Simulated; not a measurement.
# GaNi2Hf, r2SCAN: a self-consistent calculation at fixed positions

Program: an electronic-structure code (development build), plane waves with its own PAW datasets. The cell is strained, with displaced atoms. It was generated, and needn't be a real material.

## Input

Lengths are in Å, energies in eV and positions fractional. Keys for the starting density, mixing and convergence are left out.

```yaml
crystal:
  lattice:
    - [9.6e-05, 3.096717, 3.074648]
    - [3.046252, -0.001644, 3.076388]
    - [3.032711, 3.084917, 0.011897]
  atoms:
    - { symbol: Ga, position: [0.007318, 0.982279, 0.036462] }
    - { symbol: Ni, position: [0.274827, 0.265699, 0.236297] }
    - { symbol: Ni, position: [0.701569, 0.765258, 0.754353] }
    - { symbol: Hf, position: [0.529915, 0.475379, 0.516176] }
kpoints:
  mp_grid: { grid: [5, 5, 5], shift: [0.5, 0.0, 0.5] }
magnetization:
  spin_polarized: false
scf:
  occupations: { method: fermi_dirac }
  lower_state_search: "off"
hamiltonian:
  pseudopotentials: { kind: paw }
  xc: r2scan
basis:
  ecutwfc: 500
```

## Result

- Free energy: -31215.8783 eV per cell, -7803.9696 eV per atom (its zero depends on the PAW datasets)
- Energy extrapolated to zero smearing: -31215.8440 eV per cell
- Valence electrons: 75
- k-points at the start of the run: 63
- Spin: not polarised

Electrons near each atom are the smooth valence density's integral over a sphere (radii in Å: Ga 1.40, Ni 1.38, Hf 1.40). The spheres may overlap, only waves up to 11 Å⁻¹ are summed, and the values aren't ionic charges.

| Atom | Electrons |
|---|---|
| Ga 1 | 12.27 |
| Ni 2 | 17.84 |
| Ni 3 | 17.88 |
| Hf 4 | 24.11 |

Long-wave Fourier components of the smooth valence density, as the integral over the cell of the density times exp(-iG·r), in electrons:

| h k l | d, Å | Re | Im |
|---|---|---|---|
| 0 1 0 | 3.548 | -9.14 | -1.87 |
| 1 1 1 | 3.545 | -4.10 | 1.00 |
| 1 0 0 | 3.545 | -15.6 | 2.64 |
| 0 0 1 | 3.527 | -7.73 | -0.25 |
| 1 0 1 | 3.092 | -1.27 | -10.5 |
| 1 1 0 | 3.070 | -0.06 | 0.64 |
| 0 1 1 | 3.039 | -0.81 | 1.73 |
| 2 1 1 | 2.182 | 40.4 | -4.09 |
| 0 1 -1 | 2.175 | 41.9 | 2.98 |
| 1 -1 0 | 2.172 | 41.2 | -1.88 |
| 1 2 1 | 2.165 | 42.4 | -2.12 |
| 1 1 2 | 2.163 | 41.7 | -5.09 |
| 1 0 -1 | 2.155 | 41.6 | 1.15 |
| 2 0 1 | 1.863 | 3.91 | 4.45 |

This state isn't known to be the ground state. Spin polarisation was switched off, and a magnetic state may lie much lower.
